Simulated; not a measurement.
# Se2Na2Cu2, a composed functional: a self-consistent calculation at fixed positions

Program: an electronic-structure code (development build), plane waves with its own PAW datasets. The cell matches entry 7221370 of the Crystallography Open Database, at 1.016 times its volume per atom.

## Input

Lengths are in Å, energies in eV and positions fractional. Keys for the starting density, mixing and convergence are left out.

```yaml
crystal:
  lattice:
    - [4.12172, 0.0, 0.0]
    - [0.0, 4.12172, 0.0]
    - [0.0, 0.0, 6.85613]
  atoms:
    - { symbol: Se, position: [0.25, 0.25, 0.723] }
    - { symbol: Se, position: [0.75, 0.75, 0.277] }
    - { symbol: Na, position: [0.25, 0.25, 0.151] }
    - { symbol: Na, position: [0.75, 0.75, 0.849] }
    - { symbol: Cu, position: [0.75, 0.25, 0.5], spin: 1.0 }
    - { symbol: Cu, position: [0.25, 0.75, 0.5], spin: 1.0 }
kpoints:
  mp_grid: { grid: [3, 3, 2], shift: [0, 0, 0] }
magnetization:
  spin_polarized: true
scf:
  occupations: { method: fermi_dirac }
hamiltonian:
  pseudopotentials: { kind: paw }
  xc:
    exchange: pbe
    correlation: pbe
    exx: [{ coeff: 0.184, omega: 0.935 }, { coeff: 0.105 }]
basis:
  ecutwfc: 420
```

## Result

The hybrid ran on the mesh above. Its free energy and density were then corrected to a 5×5×3 mesh, by adding the change that a PBE run showed between the two meshes.

- Free energy: -27166.0302 eV per cell, -4527.6717 eV per atom (its zero depends on the PAW datasets)
- Valence electrons: 88
- k-points at the start of the run: 6
- Spin: collinear, with every site's spin moment under 0.01 μB

Electrons near each atom are the smooth valence density's integral over a sphere (radii in Å: Se 1.40, Na 1.40, Cu 1.40). The spheres may overlap, only waves up to 11 Å⁻¹ are summed, and the values aren't ionic charges.

| Atom | Electrons |
|---|---|
| Se 1 | 15.17 |
| Se 2 | 15.17 |
| Na 3 | 8.36 |
| Na 4 | 8.36 |
| Cu 5 | 18.48 |
| Cu 6 | 18.48 |

Long-wave Fourier components of the smooth valence density, as its integral over the cell times exp(-iG·r), in electrons:

| h k l | d, Å | Re | Im |
|---|---|---|---|
| 0 0 1 | 6.856 | -31.2 | 0.00 |
| 0 1 1 | 3.533 | 12.2 | 0.00 |
| 0 1 -1 | 3.533 | -12.2 | 0.00 |
| 1 0 1 | 3.533 | 12.2 | 0.00 |
| 1 0 -1 | 3.533 | -12.2 | 0.00 |
| 0 0 2 | 3.428 | 3.91 | 0.00 |
| 1 1 0 | 2.914 | -5.66 | 0.00 |
| 1 -1 0 | 2.914 | 5.66 | 0.00 |
| 1 1 1 | 2.682 | -31.8 | 0.00 |
| 1 1 -1 | 2.682 | -31.8 | 0.00 |
| 1 -1 1 | 2.682 | 31.8 | 0.00 |
| 1 -1 -1 | 2.682 | 31.8 | 0.00 |
| 0 1 2 | 2.636 | -18.4 | 0.00 |
| 0 1 -2 | 2.636 | 18.4 | 0.00 |

This state isn't known to be the ground state.
